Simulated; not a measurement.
# CaTiO3, a composed functional: a self-consistent calculation at fixed positions

Program: an electronic-structure code (development build), plane waves with its own PAW datasets. The cell is strained, with displaced atoms. It was generated, and needn't be a real material.

## Input

Lengths are in Å, energies in eV and positions fractional. Keys for the starting density, mixing and convergence are left out.

```yaml
crystal:
  lattice:
    - [3.925365, 0.002814, -1.9e-05]
    - [0.002814, 3.917559, -0.033276]
    - [-1.9e-05, -0.033276, 3.916309]
  atoms:
    - { symbol: Ca, position: [0.978324, 0.017984, 0.025959] }
    - { symbol: Ti, position: [0.49513, 0.510269, 0.491094], spin: 1.0 }
    - { symbol: O, position: [0.99954, 0.520096, 0.506569] }
    - { symbol: O, position: [0.480649, 0.012436, 0.512932] }
    - { symbol: O, position: [0.509147, 0.495245, 0.001858] }
kpoints:
  mp_grid: { grid: [3, 3, 3], shift: [0, 0, 0] }
magnetization:
  spin_polarized: true
scf:
  occupations: { method: gaussian, width: 0.1675 }
hamiltonian:
  pseudopotentials: { kind: paw }
  xc:
    exchange: hjs_pbesol
    correlation: pbesol
    exx: { coeff: 0.186, omega: 0.292 }
basis:
  ecutwfc: 420
```

## Result

The hybrid ran on the mesh above. Its free energy and density were then corrected to a 5×5×5 mesh, by adding the change that a PBEsol run showed between the two meshes.

- Free energy: -5973.1063 eV per cell, -1194.6213 eV per atom (its zero depends on the PAW datasets)
- Valence electrons: 40
- k-points at the start of the run: 14
- Spin: collinear, with every site's spin moment under 0.01 μB

Electrons near each atom are the smooth valence density's integral over a sphere (radii in Å: Ca 1.40, Ti 1.40, O 0.95). The spheres may overlap, only waves up to 11 Å⁻¹ are summed, and the values aren't ionic charges.

| Atom | Electrons |
|---|---|
| Ca 1 | 8.30 |
| Ti 2 | 11.94 |
| O 3 | 5.73 |
| O 4 | 5.73 |
| O 5 | 5.73 |

Long-wave Fourier components of the smooth valence density, as the integral over the cell of the density times exp(-iG·r), in electrons:

| h k l | d, Å | Re | Im |
|---|---|---|---|
| 1 0 0 | 3.925 | -6.93 | 0.35 |
| 0 1 0 | 3.917 | -6.92 | -0.13 |
| 0 0 1 | 3.916 | -6.97 | -1.01 |
| 0 1 -1 | 2.793 | 7.53 | -1.11 |
| 1 1 0 | 2.775 | 7.59 | 0.12 |
| 1 0 1 | 2.772 | 7.54 | 1.09 |
| 1 0 -1 | 2.772 | 7.24 | 2.24 |
| 1 -1 0 | 2.771 | 7.46 | 0.14 |
| 0 1 1 | 2.746 | 7.29 | -1.57 |
| 1 1 -1 | 2.277 | 9.37 | 1.38 |
| 1 -1 1 | 2.275 | 9.43 | -0.09 |
| 1 1 1 | 2.251 | 9.22 | -1.56 |
| 1 -1 -1 | 2.249 | 8.76 | 2.78 |
| 2 0 0 | 1.963 | 16.7 | 1.59 |

This state isn't known to be the ground state. A hybrid can settle in a wrong state on a partly filled d or f shell, so these values are doubtful.
